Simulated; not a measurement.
# S6PdTa2, r2SCAN: a self-consistent calculation at fixed positions

Program: an electronic-structure code (development build), plane waves with its own PAW datasets. The cell is strained, with displaced atoms. It was generated, and needn't be a real material.

## Input

Lengths are in Å, energies in eV and positions fractional. Keys for the starting density, mixing and convergence are left out.

```yaml
crystal:
  lattice:
    - [-0.001013, 3.288878, 0.000765]
    - [5.934649, -1.646264, 0.003908]
    - [-1.590513, 1.642825, -9.049476]
  atoms:
    - { symbol: S, position: [0.046546, 0.744798, 0.735197] }
    - { symbol: S, position: [0.009234, 0.205448, 0.204767] }
    - { symbol: Pd, position: [0.040057, 0.976622, 0.988789] }
    - { symbol: S, position: [0.833018, 0.694299, 0.103084] }
    - { symbol: S, position: [0.196613, 0.299785, 0.858542] }
    - { symbol: Ta, position: [0.359066, 0.946096, 0.286568] }
    - { symbol: Ta, position: [0.680935, 0.029408, 0.711649] }
    - { symbol: S, position: [0.29082, 0.190763, 0.538293] }
    - { symbol: S, position: [0.694778, 0.772296, 0.470293] }
kpoints:
  mp_grid: { grid: [6, 3, 2], shift: [0.5, 0.5, 0.5] }
magnetization:
  spin_polarized: false
scf:
  occupations: { method: fermi_dirac, width: 0.0182 }
  lower_state_search: "off"
hamiltonian:
  pseudopotentials: { kind: paw }
  xc: r2scan
basis:
  ecutwfc: 500
```

## Result

- Free energy: -32316.2289 eV per cell, -3590.6921 eV per atom (its zero depends on the PAW datasets)
- Energy extrapolated to zero smearing: -32316.2289 eV per cell
- Valence electrons: 80
- k-points at the start of the run: 18
- Spin: not polarised

Electrons near each atom are the smooth valence density's integral over a sphere (radii in Å: S 1.32, Pd 1.40, Ta 1.40). The spheres may overlap, only waves up to 11 Å⁻¹ are summed, and the values aren't ionic charges.

| Atom | Electrons |
|---|---|
| S 1 | 5.50 |
| S 2 | 5.57 |
| Pd 3 | 17.73 |
| S 4 | 5.52 |
| S 5 | 5.41 |
| Ta 6 | 11.08 |
| Ta 7 | 11.35 |
| S 8 | 5.42 |
| S 9 | 5.36 |

Long-wave Fourier components of the smooth valence density, as its integral over the cell times exp(-iG·r), in electrons:

| h k l | d, Å | Re | Im |
|---|---|---|---|
| 0 0 1 | 9.049 | 9.58 | 2.63 |
| 0 1 0 | 5.844 | 36.2 | 4.26 |
| 0 1 -1 | 5.351 | 2.65 | 0.41 |
| 0 1 1 | 4.561 | 10.3 | 0.93 |
| 0 0 2 | 4.524 | -1.65 | -1.50 |
| 0 1 -2 | 3.923 | -0.53 | 1.55 |
| 0 1 2 | 3.310 | 0.66 | 2.67 |
| 1 -1 1 | 3.144 | 6.53 | -2.97 |
| 1 0 0 | 3.143 | 10.6 | -3.31 |
| 1 -1 0 | 3.095 | 10.1 | -3.40 |
| 1 0 1 | 3.093 | 11.4 | -0.82 |
| 0 0 3 | 3.016 | 11.0 | 0.83 |
| 0 2 -1 | 2.934 | 6.06 | 2.38 |
| 0 2 0 | 2.922 | 9.05 | 2.42 |

This state isn't known to be the ground state.
